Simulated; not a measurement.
# O2NiNa, a composed functional: a self-consistent calculation at fixed positions

Program: an electronic-structure code (development build), plane waves with its own PAW datasets. The cell is strained, with displaced atoms. It was generated, and needn't be a real material.

## Input

Lengths are in Å, energies in eV and positions fractional. Keys for the starting density, mixing and convergence are left out.

```yaml
crystal:
  lattice:
    - [-0.002877, 2.96277, 0.020395]
    - [2.682753, -1.484066, -0.014247]
    - [-0.705153, 1.444758, -5.183404]
  atoms:
    - { symbol: O, position: [0.279304, 0.756445, 0.210398] }
    - { symbol: O, position: [0.729782, 0.250959, 0.796909] }
    - { symbol: Ni, position: [0.999269, 0.007605, 0.997582] }
    - { symbol: Na, position: [0.508678, 0.50908, 0.50359] }
kpoints:
  mp_grid: { grid: [5, 5, 2], shift: [0, 0, 0] }
magnetization:
  spin_polarized: false
scf:
  occupations: { method: methfessel_paxton, width: 0.2504 }
hamiltonian:
  pseudopotentials: { kind: paw }
  xc:
    exchange: pbe
    correlation: pbe
    exx: { coeff: 0.405, omega: 0.312 }
basis:
  ecutwfc: 420
```

## Result

The hybrid ran on the mesh above. Its free energy and density were then corrected to a 7×7×4 mesh, by adding the change that a PBE run showed between the two meshes.

- Free energy: -8456.2936 eV per cell, -2114.0734 eV per atom (its zero depends on the PAW datasets)
- Valence electrons: 39
- k-points at the start of the run: 26
- Spin: not polarised

Electrons near each atom are the smooth valence density's integral over a sphere (radii in Å: O 0.95, Ni 1.38, Na 1.40). The spheres may overlap, only waves up to 11 Å⁻¹ are summed, and the values aren't ionic charges.

| Atom | Electrons |
|---|---|
| O 1 | 5.65 |
| O 2 | 5.67 |
| Ni 3 | 17.80 |
| Na 4 | 8.61 |

Long-wave Fourier components of the smooth valence density, as its integral over the cell times exp(-iG·r), in electrons:

| h k l | d, Å | Re | Im |
|---|---|---|---|
| 0 0 1 | 5.194 | 11.1 | 0.34 |
| 0 1 0 | 2.658 | 6.38 | -0.24 |
| 0 0 2 | 2.597 | 11.8 | 0.42 |
| 1 0 0 | 2.554 | 4.93 | 0.44 |
| 1 -1 1 | 2.546 | 5.07 | 0.98 |
| 0 1 -1 | 2.505 | 10.8 | -0.98 |
| 1 -1 0 | 2.484 | 10.6 | 0.70 |
| 1 0 1 | 2.463 | 10.5 | 0.17 |
| 0 1 1 | 2.248 | 23.8 | -1.14 |
| 1 0 -1 | 2.151 | 22.8 | -0.33 |
| 1 -1 2 | 2.129 | 22.6 | 0.37 |
| 1 -1 -1 | 2.025 | 2.74 | 0.22 |
| 1 0 2 | 1.998 | 2.88 | 1.06 |
| 0 1 -2 | 1.995 | 1.99 | -0.83 |

This state isn't known to be the ground state.
